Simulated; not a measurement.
# MnRb, a composed functional: a self-consistent calculation at fixed positions

Program: an electronic-structure code (development build), plane waves with its own PAW datasets. The cell is a known structure type with other elements put in, at an estimated volume. It was generated, and needn't be a real material.

## Input

Lengths are in Å, energies in eV and positions fractional. Keys for the starting density, mixing and convergence are left out.

```yaml
crystal:
  lattice:
    - [0.0, 2.88675006, 2.88675006]
    - [2.88675006, 0.0, 2.88675006]
    - [2.88675006, 2.88675006, 0.0]
  atoms:
    - { symbol: Mn, position: [0.0, 0.0, 0.0], spin: 4.5 }
    - { symbol: Rb, position: [0.5, 0.5, 0.5] }
kpoints:
  mp_grid: { grid: [5, 5, 5], shift: [0, 0, 0] }
magnetization:
  spin_polarized: true
scf:
  occupations: { method: fermi_dirac, width: 0.0368 }
hamiltonian:
  pseudopotentials: { kind: paw }
  xc: { exchange: pbe, correlation: pbe, exx: { coeff: 0.281 } }
basis:
  ecutwfc: 420
```

## Result

- Free energy: -7163.8825 eV per cell, -3581.9413 eV per atom (its zero depends on the PAW datasets)
- Energy extrapolated to zero smearing: -7163.8819 eV per cell
- Valence electrons: 24
- k-points at the start of the run: 10
- Spin: collinear
- Total spin moment of the cell: about 4.0 μB

Electrons near each atom are the smooth valence density's integral over a sphere (radii in Å: Mn 1.40, Rb 1.40). The spheres may overlap, only waves up to 11 Å⁻¹ are summed, and the values aren't ionic charges. The spin moments are the program's own, from other spheres that don't overlap.

| Atom | Electrons | Spin moment, μB |
|---|---|---|
| Mn 1 | 13.96 | 4.41 |
| Rb 2 | 7.69 | -0.06 |

Long-wave Fourier components of the smooth valence density, as its integral over the cell times exp(-iG·r), in electrons:

| h k l | d, Å | Re | Im |
|---|---|---|---|
| 0 1 0 | 3.333 | 6.28 | 0.00 |
| 1 0 0 | 3.333 | 6.28 | 0.00 |
| 0 0 1 | 3.333 | 6.28 | 0.00 |
| 1 1 1 | 3.333 | 6.28 | 0.00 |
| 0 1 1 | 2.887 | 13.9 | 0.00 |
| 1 0 1 | 2.887 | 13.9 | 0.00 |
| 1 1 0 | 2.887 | 13.9 | 0.00 |
| 0 1 -1 | 2.041 | 9.73 | 0.00 |
| 1 0 -1 | 2.041 | 9.73 | 0.00 |
| 1 1 2 | 2.041 | 9.73 | 0.00 |
| 1 2 1 | 2.041 | 9.73 | 0.00 |
| 1 -1 0 | 2.041 | 9.73 | 0.00 |
| 2 1 1 | 2.041 | 9.73 | 0.00 |
| 0 2 1 | 1.741 | 5.41 | 0.00 |

This state isn't known to be the ground state.
